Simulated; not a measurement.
# B3Er2C4, a composed functional: a self-consistent calculation at fixed positions

Program: an electronic-structure code (development build), plane waves with its own PAW datasets. The cell is a crystal's, with a point defect. It was generated, and needn't be a real material.

## Input

Lengths are in Å, energies in eV and positions fractional. Keys for the starting density, mixing and convergence are left out.

```yaml
crystal:
  lattice:
    - [5.296465, -0.005332, 0.014181]
    - [-0.005332, 5.300709, -0.007284]
    - [0.009325, -0.00479, 3.485098]
  atoms:
    - { symbol: B, position: [0.363026, 0.855106, 0.502153] }
    - { symbol: B, position: [0.138445, 0.355885, 0.491219] }
    - { symbol: B, position: [0.865668, 0.644188, 0.505664] }
    - { symbol: Er, position: [0.004059, 0.999626, 0.996111] }
    - { symbol: Er, position: [0.496412, 0.500766, 0.994667] }
    - { symbol: C, position: [0.167793, 0.660598, 0.500813] }
    - { symbol: C, position: [0.34286, 0.15683, 0.487243] }
    - { symbol: C, position: [0.841425, 0.34507, 0.50086] }
    - { symbol: C, position: [0.655546, 0.838743, 0.490401] }
kpoints:
  mp_grid: { grid: [4, 4, 5], shift: [0.0, 0.0, 0.0] }
magnetization:
  spin_polarized: false
scf:
  occupations: { method: fermi_dirac, width: 0.1438 }
  lower_state_search: "off"
hamiltonian:
  pseudopotentials: { kind: paw }
  xc: { exchange: { rpbe: 0.64, slater: 0.36 }, correlation: vwn5 }
basis:
  ecutwfc: 420
```

## Result

- Free energy: -25608.2083 eV per cell, -2845.3565 eV per atom (its zero depends on the PAW datasets)
- Energy extrapolated to zero smearing: -25607.4303 eV per cell
- Valence electrons: 69
- k-points at the start of the run: 42
- Spin: not polarised

Electrons near each atom are the smooth valence density's integral over a sphere (radii in Å: B 1.15, Er 1.40, C 1.06). The spheres may overlap, only waves up to 11 Å⁻¹ are summed, and the values aren't ionic charges.

| Atom | Electrons |
|---|---|
| B 1 | 4.01 |
| B 2 | 3.87 |
| B 3 | 3.85 |
| Er 4 | 20.13 |
| Er 5 | 20.13 |
| C 6 | 4.40 |
| C 7 | 4.03 |
| C 8 | 3.97 |
| C 9 | 4.06 |

Long-wave Fourier components of the smooth valence density, as its integral over the cell times exp(-iG·r), in electrons:

| h k l | d, Å | Re | Im |
|---|---|---|---|
| 0 1 0 | 5.301 | -1.47 | 2.05 |
| 1 0 0 | 5.296 | 1.25 | -2.80 |
| 1 -1 0 | 3.750 | 28.4 | 0.12 |
| 1 1 0 | 3.743 | 26.4 | -2.07 |
| 0 0 1 | 3.485 | 15.6 | 0.55 |
| 1 0 1 | 2.918 | -0.81 | 0.49 |
| 0 1 -1 | 2.916 | 1.02 | -0.75 |
| 0 1 1 | 2.908 | 0.72 | -1.35 |
| 1 0 -1 | 2.904 | -0.60 | 0.40 |
| 0 2 0 | 2.650 | 22.3 | 1.01 |
| 2 0 0 | 2.648 | 22.4 | 1.10 |
| 1 -1 1 | 2.560 | 29.1 | 0.50 |
| 1 1 1 | 2.553 | 30.0 | 2.11 |
| 1 1 -1 | 2.548 | 29.9 | -0.03 |

This state isn't known to be the ground state.
